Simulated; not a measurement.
# N2Cu6, PBE +U: a self-consistent calculation at fixed positions

Program: an electronic-structure code (development build), plane waves with its own PAW datasets. The cell matches entry 1536894 of the Crystallography Open Database, at 0.984 times its volume per atom.

## Input

Lengths are in Å, energies in eV and positions fractional. Keys for the starting density, mixing and convergence are left out.

```yaml
crystal:
  lattice:
    - [3.793879, 3.793879, 0.0]
    - [3.793879, -3.793879, 0.0]
    - [0.0, 0.0, 3.793879]
  atoms:
    - { symbol: "N", position: [0.0, 0.0, 0.0] }
    - { symbol: "N", position: [0.5, 0.5, 0.0] }
    - { symbol: Cu, position: [0.25, 0.25, 0.0], spin: 1, spin_axis: [0.0, 0.0, 1.0] }
    - { symbol: Cu, position: [0.75, 0.75, 0.0], spin: 1, spin_axis: [0.0, 0.0, 1.0] }
    - { symbol: Cu, position: [0.25, 0.75, 0.0], spin: 1, spin_axis: [0.0, 0.0, 1.0] }
    - { symbol: Cu, position: [0.75, 0.25, 0.0], spin: 1, spin_axis: [0.0, 0.0, 1.0] }
    - { symbol: Cu, position: [0.0, 0.0, 0.5], spin: 1, spin_axis: [0.0, 0.0, 1.0] }
    - { symbol: Cu, position: [0.5, 0.5, 0.5], spin: 1, spin_axis: [0.0, 0.0, 1.0] }
kpoints:
  mp_grid: { grid: [4, 4, 5], shift: [0.5, 0.5, 0.5] }
magnetization:
  noncollinear: true
  spin_orbit: false
scf:
  occupations: { method: fermi_dirac }
hamiltonian:
  pseudopotentials: { kind: paw }
  xc: pbe
  hubbard:
    projectors: all-electron-ortho-atomic
    sites: [{ species: Cu, l: d, u_eff: 3.2 }]
basis:
  ecutwfc: 420
```

## Result

- Free energy: -40514.2297 eV per cell, -5064.2787 eV per atom (its zero depends on the PAW datasets)
- Energy extrapolated to zero smearing: -40514.2283 eV per cell
- Valence electrons: 124
- k-points at the start of the run: 9
- Spin: spinor wavefunctions, with every site's spin moment under 0.01 μB

Electrons near each atom are the smooth valence density's integral over a sphere (radii in Å: N 1.02, Cu 1.40). The spheres may overlap, only waves up to 11 Å⁻¹ are summed, and the values aren't ionic charges.

| Atom | Electrons |
|---|---|
| N 1 | 5.12 |
| N 2 | 5.12 |
| Cu 3 | 19.16 |
| Cu 4 | 19.16 |
| Cu 5 | 19.16 |
| Cu 6 | 19.16 |
| Cu 7 | 19.16 |
| Cu 8 | 19.16 |

Eigenvalues of the Hubbard occupation matrices (spin and orbital together):

- Cu 3 3d: 0.90 0.90 0.99 0.99 0.99 0.99 0.99 0.99 1.00 1.00
- Cu 4 3d: 0.90 0.90 0.99 0.99 0.99 0.99 0.99 0.99 1.00 1.00
- Cu 5 3d: 0.90 0.90 0.99 0.99 0.99 0.99 0.99 0.99 1.00 1.00
- Cu 6 3d: 0.90 0.90 0.99 0.99 0.99 0.99 0.99 0.99 1.00 1.00
- Cu 7 3d: 0.90 0.90 0.99 0.99 0.99 0.99 0.99 0.99 1.00 1.00
- Cu 8 3d: 0.90 0.90 0.99 0.99 0.99 0.99 0.99 0.99 1.00 1.00

Long-wave Fourier components of the smooth valence density, as its integral over the cell times exp(-iG·r), in electrons:

| h k l | d, Å | Re | Im |
|---|---|---|---|
| 1 1 0 | 3.794 | 39.6 | 0.00 |
| 1 -1 0 | 3.794 | 39.6 | 0.00 |
| 0 0 1 | 3.794 | 39.6 | 0.00 |
| 0 2 0 | 2.683 | -21.5 | 0.00 |
| 1 1 1 | 2.683 | -21.5 | 0.00 |
| 1 1 -1 | 2.683 | -21.5 | 0.00 |
| 1 -1 1 | 2.683 | -21.5 | 0.00 |
| 1 -1 -1 | 2.683 | -21.5 | 0.00 |
| 2 0 0 | 2.683 | -21.5 | 0.00 |
| 0 2 1 | 2.190 | -68.5 | 0.00 |
| 0 2 -1 | 2.190 | -68.5 | 0.00 |
| 2 0 1 | 2.190 | -68.5 | 0.00 |
| 2 0 -1 | 2.190 | -68.5 | 0.00 |
| 2 2 0 | 1.897 | 69.3 | 0.00 |

This state isn't known to be the ground state.
